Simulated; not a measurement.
# O2Pt, a composed functional: a self-consistent calculation at fixed positions

Program: an electronic-structure code (development build), plane waves with its own PAW datasets. The cell is strained, with displaced atoms. It was generated, and needn't be a real material.

## Input

Lengths are in Å, energies in eV and positions fractional. Keys for the starting density, mixing and convergence are left out.

```yaml
crystal:
  lattice:
    - [3.089186, -0.012341, -0.008952]
    - [-1.555281, 2.65406, -0.006328]
    - [-0.012016, -0.016746, 4.156175]
  atoms:
    - { symbol: O, position: [0.295021, 0.64349, 0.223396] }
    - { symbol: O, position: [0.640678, 0.392366, 0.717816] }
    - { symbol: Pt, position: [0.94235, 0.012336, 0.982877] }
kpoints:
  mp_grid: { grid: [7, 7, 4], shift: [0.0, 0.0, 0.5] }
magnetization:
  spin_polarized: false
scf:
  occupations: { method: fermi_dirac, width: 0.1427 }
  lower_state_search: "off"
hamiltonian:
  pseudopotentials: { kind: paw }
  xc: { exchange: slater, correlation: lyp }
basis:
  ecutwfc: 420
```

## Result

- Free energy: -13231.9168 eV per cell, -4410.6389 eV per atom (its zero depends on the PAW datasets)
- Energy extrapolated to zero smearing: -13231.9129 eV per cell
- Valence electrons: 30
- k-points at the start of the run: 98
- Spin: not polarised

Electrons near each atom are the smooth valence density's integral over a sphere (radii in Å: O 0.95, Pt 1.40). The spheres may overlap, only waves up to 11 Å⁻¹ are summed, and the values aren't ionic charges.

| Atom | Electrons |
|---|---|
| O 1 | 5.60 |
| O 2 | 5.54 |
| Pt 3 | 17.42 |

Long-wave Fourier components of the smooth valence density, as the integral over the cell of the density times exp(-iG·r), in electrons:

| h k l | d, Å | Re | Im |
|---|---|---|---|
| 0 0 1 | 4.156 | 13.0 | 1.40 |
| 1 -1 0 | 2.678 | 6.34 | 3.31 |
| 1 0 0 | 2.659 | 5.23 | 2.60 |
| 0 1 0 | 2.648 | 3.87 | -0.10 |
| 1 -1 -1 | 2.252 | 0.92 | 1.68 |
| 1 -1 1 | 2.250 | 12.2 | 7.10 |
| 1 0 -1 | 2.249 | 13.5 | 2.04 |
| 0 1 -1 | 2.241 | 3.05 | -0.04 |
| 1 0 1 | 2.231 | 1.35 | 1.25 |
| 0 1 1 | 2.225 | 12.4 | 0.57 |
| 0 0 2 | 2.078 | 1.00 | -0.74 |
| 1 0 -2 | 1.645 | 5.94 | 0.34 |
| 1 -1 -2 | 1.642 | 5.56 | 0.86 |
| 0 1 -2 | 1.641 | 6.84 | -2.67 |

This state isn't known to be the ground state.
